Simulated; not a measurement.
# Pt6Zn2Si4, PBE: a self-consistent calculation at fixed positions

Program: an electronic-structure code (development build), plane waves with its own PAW datasets. The cell is a known structure type with other elements put in, then strained and with its atoms displaced. It was generated, and needn't be a real material.

## Input

Lengths are in Å, energies in eV and positions fractional. Keys for the starting density, mixing and convergence are left out.

```yaml
crystal:
  lattice:
    - [-0.021884, 3.411205, -0.109201]
    - [5.514791, -1.741583, -0.037584]
    - [2.039833, 0.300312, -9.76285]
  atoms:
    - { symbol: Pt, position: [0.189753, 0.432926, 0.75304] }
    - { symbol: Pt, position: [0.748557, 0.574276, 0.248277] }
    - { symbol: Pt, position: [0.500258, 0.005803, 0.708141] }
    - { symbol: Pt, position: [0.439406, 0.002417, 0.305289] }
    - { symbol: Pt, position: [0.615327, 0.287559, 0.989958] }
    - { symbol: Pt, position: [0.380809, 0.725945, 0.999896] }
    - { symbol: Zn, position: [0.150577, 0.290813, 0.477217] }
    - { symbol: Zn, position: [0.90653, 0.727483, 0.518439] }
    - { symbol: Si, position: [0.174504, 0.303415, 0.170103] }
    - { symbol: Si, position: [0.811661, 0.688608, 0.802411] }
    - { symbol: Si, position: [0.019624, 0.067917, 0.869025] }
    - { symbol: Si, position: [0.982973, 0.982688, 0.115196] }
kpoints:
  mp_grid: { grid: [6, 4, 2], shift: [0.0, 0.0, 0.0] }
magnetization:
  spin_polarized: false
scf:
  occupations: { method: cold, width: 0.0117 }
  lower_state_search: "off"
hamiltonian:
  pseudopotentials: { kind: paw }
  xc: pbe
basis:
  ecutwfc: 420
```

## Result

- Free energy: -84319.5492 eV per cell, -7026.6291 eV per atom (its zero depends on the PAW datasets)
- Energy extrapolated to zero smearing: -84319.5492 eV per cell
- Valence electrons: 148
- k-points at the start of the run: 28
- Spin: not polarised

Electrons near each atom are the smooth valence density's integral over a sphere (radii in Å: Pt 1.40, Zn 1.40, Si 1.40). The spheres may overlap, only waves up to 11 Å⁻¹ are summed, and the values aren't ionic charges.

| Atom | Electrons |
|---|---|
| Pt 1 | 17.43 |
| Pt 2 | 17.07 |
| Pt 3 | 17.18 |
| Pt 4 | 17.04 |
| Pt 5 | 17.42 |
| Pt 6 | 17.19 |
| Zn 7 | 10.94 |
| Zn 8 | 11.02 |
| Si 9 | 4.43 |
| Si 10 | 4.26 |
| Si 11 | 4.75 |
| Si 12 | 4.47 |

Long-wave Fourier components of the smooth valence density, as its integral over the cell times exp(-iG·r), in electrons:

| h k l | d, Å | Re | Im |
|---|---|---|---|
| 0 0 1 | 9.712 | 9.43 | 1.67 |
| 0 1 0 | 5.367 | -3.80 | -0.57 |
| 0 1 1 | 5.212 | -0.25 | -0.85 |
| 0 0 2 | 4.856 | -7.45 | 4.12 |
| 0 1 -1 | 4.310 | -15.7 | -0.55 |
| 0 1 2 | 4.079 | -0.50 | 1.17 |
| 1 -1 0 | 3.271 | -14.7 | -5.03 |
| 0 1 -2 | 3.259 | -9.93 | -0.31 |
| 0 0 3 | 3.237 | 19.7 | -1.74 |
| 1 0 0 | 3.222 | -19.3 | -5.98 |
| 1 0 1 | 3.182 | -6.16 | 6.02 |
| 1 -1 -1 | 3.105 | 9.46 | 9.00 |
| 1 -1 1 | 3.095 | -32.8 | -3.70 |
| 0 1 3 | 3.092 | 3.49 | -1.96 |

This state isn't known to be the ground state.
